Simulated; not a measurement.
# ErH2Ti2F4, PBE: a self-consistent calculation at fixed positions

Program: an electronic-structure code (development build), plane waves with its own PAW datasets. The cell is a stack of two films. It was generated, and needn't be a real material.

## Input

Lengths are in Å, energies in eV and positions fractional. Keys for the starting density, mixing and convergence are left out.

```yaml
crystal:
  lattice:
    - [3.654965, 0.010452, -0.038764]
    - [1.818431, -3.169681, -0.024715]
    - [-0.098707, 0.01568, 9.297775]
  atoms:
    - { symbol: Er, position: [0.849427, 0.929399, 0.190901] }
    - { symbol: H, position: [0.195313, 0.264145, 0.252619] }
    - { symbol: H, position: [0.480924, 0.614273, 0.092866] }
    - { symbol: Ti, position: [0.457235, 0.689313, 0.494637] }
    - { symbol: Ti, position: [0.787941, 0.016084, 0.838305] }
    - { symbol: F, position: [0.778114, 0.899108, 0.597134] }
    - { symbol: F, position: [0.146554, 0.351368, 0.909729] }
    - { symbol: F, position: [0.149549, 0.28442, 0.465781] }
    - { symbol: F, position: [0.514439, 0.617783, 0.775296] }
kpoints:
  mp_grid: { grid: [6, 6, 2], shift: [0.0, 0.0, 0.5] }
magnetization:
  spin_polarized: false
scf:
  occupations: { method: fermi_dirac }
  lower_state_search: "off"
hamiltonian:
  pseudopotentials: { kind: paw }
  xc: pbe
basis:
  ecutwfc: 420
```

## Result

- Free energy: -20353.8821 eV per cell, -2261.5425 eV per atom (its zero depends on the PAW datasets)
- Energy extrapolated to zero smearing: -20353.4645 eV per cell
- Valence electrons: 76
- k-points at the start of the run: 36
- Spin: not polarised

Electrons near each atom are the smooth valence density's integral over a sphere (radii in Å: Er 1.40, H 0.66, Ti 1.40, F 0.96). The spheres may overlap, only waves up to 11 Å⁻¹ are summed, and the values aren't ionic charges.

| Atom | Electrons |
|---|---|
| Er 1 | 20.01 |
| H 2 | 0.69 |
| H 3 | 0.65 |
| Ti 4 | 11.10 |
| Ti 5 | 10.81 |
| F 6 | 6.76 |
| F 7 | 6.71 |
| F 8 | 6.76 |
| F 9 | 6.75 |

Long-wave Fourier components of the smooth valence density, as its integral over the cell times exp(-iG·r), in electrons:

| h k l | d, Å | Re | Im |
|---|---|---|---|
| 0 0 1 | 9.296 | -2.31 | 0.98 |
| 0 0 2 | 4.648 | -4.15 | 0.42 |
| 1 0 0 | 3.175 | 4.73 | 13.7 |
| 0 1 0 | 3.175 | 13.5 | 9.69 |
| 1 1 0 | 3.159 | 0.25 | 13.7 |
| 0 0 3 | 3.099 | -34.4 | 9.20 |
| 1 0 -1 | 3.020 | 6.49 | 16.0 |
| 1 1 -1 | 3.010 | -6.33 | 11.5 |
| 0 1 -1 | 3.008 | 2.99 | 3.47 |
| 0 1 1 | 3.001 | 6.92 | -13.6 |
| 1 0 1 | 2.990 | 10.3 | -3.56 |
| 1 1 1 | 2.973 | 8.75 | 11.8 |
| 1 0 -2 | 2.643 | -15.7 | -14.0 |
| 1 1 -2 | 2.638 | -18.0 | -11.1 |

This state isn't known to be the ground state.
